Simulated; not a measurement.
# SiNi2, PBE: a self-consistent calculation at fixed positions

Program: an electronic-structure code (development build), plane waves with its own PAW datasets. The cell is a known structure type with other elements put in, then strained and with its atoms displaced. It was generated, and needn't be a real material.

## Input

Lengths are in Å, energies in eV and positions fractional. Keys for the starting density, mixing and convergence are left out.

```yaml
crystal:
  lattice:
    - [3.289579, -0.015207, 0.007699]
    - [-1.657959, 2.863055, -0.011568]
    - [0.01207, -0.013972, 5.178074]
  atoms:
    - { symbol: Si, position: [0.020646, 0.009593, 0.044184] }
    - { symbol: Ni, position: [0.339728, 0.68671, 0.263555] }
    - { symbol: Ni, position: [0.71971, 0.33188, 0.779889] }
kpoints:
  mp_grid: { grid: [6, 6, 4], shift: [0.0, 0.0, 0.0] }
magnetization:
  spin_polarized: false
scf:
  occupations: { method: fermi_dirac }
  lower_state_search: "off"
hamiltonian:
  pseudopotentials: { kind: paw }
  xc: pbe
basis:
  ecutwfc: 420
```

## Result

- Free energy: -12314.3585 eV per cell, -4104.7862 eV per atom (its zero depends on the PAW datasets)
- Energy extrapolated to zero smearing: -12314.3253 eV per cell
- Valence electrons: 40
- k-points at the start of the run: 76
- Spin: not polarised

Electrons near each atom are the smooth valence density's integral over a sphere (radii in Å: Si 1.40, Ni 1.38). The spheres may overlap, only waves up to 11 Å⁻¹ are summed, and the values aren't ionic charges.

| Atom | Electrons |
|---|---|
| Si 1 | 3.84 |
| Ni 2 | 17.69 |
| Ni 3 | 17.44 |

Long-wave Fourier components of the smooth valence density, as its integral over the cell times exp(-iG·r), in electrons:

| h k l | d, Å | Re | Im |
|---|---|---|---|
| 0 0 1 | 5.178 | 4.19 | -0.95 |
| 1 -1 0 | 2.862 | -16.8 | 2.23 |
| 0 1 0 | 2.855 | -10.7 | 0.63 |
| 1 0 0 | 2.839 | -8.63 | 1.69 |
| 0 0 2 | 2.589 | -23.6 | 6.38 |
| 1 -1 1 | 2.512 | 17.1 | -4.69 |
| 0 1 -1 | 2.506 | -22.1 | -1.64 |
| 1 -1 -1 | 2.498 | -18.6 | -0.03 |
| 0 1 1 | 2.495 | 21.5 | -4.31 |
| 1 0 1 | 2.491 | -21.6 | 7.20 |
| 1 0 -1 | 2.488 | 22.7 | -1.05 |
| 1 -1 2 | 1.926 | 14.0 | -5.91 |
| 0 1 -2 | 1.923 | 6.72 | 1.48 |
| 1 0 2 | 1.914 | 4.76 | -2.37 |

This state isn't known to be the ground state.
